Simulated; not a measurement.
# OPa, r2SCAN: a self-consistent calculation at fixed positions

Program: an electronic-structure code (development build), plane waves with its own PAW datasets. The cell matches entry 1537781 of the Crystallography Open Database, at 1.073 times its volume per atom.

## Input

Lengths are in Å, energies in eV and positions fractional. Keys for the starting density, mixing and convergence are left out.

```yaml
crystal:
  lattice:
    - [0.0, 2.520138, 2.520138]
    - [2.520138, 0.0, 2.520138]
    - [2.520138, 2.520138, 0.0]
  atoms:
    - { symbol: O, position: [0.5, 0.5, 0.5] }
    - { symbol: Pa, position: [0.0, 0.0, 0.0] }
kpoints:
  mp_grid: { grid: [6, 6, 6], shift: [0.0, 0.0, 0.0] }
magnetization:
  spin_polarized: false
scf:
  occupations: { method: cold, width: 0.1186 }
  lower_state_search: "off"
hamiltonian:
  pseudopotentials: { kind: paw }
  xc: r2scan
basis:
  ecutwfc: 500
```

## Result

- Free energy: -14228.5622 eV per cell, -7114.2811 eV per atom (its zero depends on the PAW datasets)
- Energy extrapolated to zero smearing: -14228.5559 eV per cell
- Valence electrons: 19
- k-points at the start of the run: 16
- Spin: not polarised

Electrons near each atom are the smooth valence density's integral over a sphere (radii in Å: O 0.95, Pa 1.40). The spheres may overlap, only waves up to 11 Å⁻¹ are summed, and the values aren't ionic charges.

| Atom | Electrons |
|---|---|
| O 1 | 5.71 |
| Pa 2 | 9.80 |

Long-wave Fourier components of the smooth valence density, as its integral over the cell times exp(-iG·r), in electrons:

| h k l | d, Å | Re | Im |
|---|---|---|---|
| 0 0 1 | 2.910 | 0.11 | 0.00 |
| 0 1 0 | 2.910 | 0.11 | 0.00 |
| 1 0 0 | 2.910 | 0.11 | 0.00 |
| 1 1 1 | 2.910 | 0.11 | 0.00 |
| 0 1 1 | 2.520 | 7.12 | 0.00 |
| 1 0 1 | 2.520 | 7.12 | 0.00 |
| 1 1 0 | 2.520 | 7.12 | 0.00 |
| 1 2 1 | 1.782 | 3.58 | 0.00 |
| 2 1 1 | 1.782 | 3.58 | 0.00 |
| 0 1 -1 | 1.782 | 3.58 | 0.00 |
| 1 0 -1 | 1.782 | 3.58 | 0.00 |
| 1 1 2 | 1.782 | 3.58 | 0.00 |
| 1 -1 0 | 1.782 | 3.58 | 0.00 |
| 0 1 2 | 1.520 | -1.56 | 0.00 |

This state isn't known to be the ground state.
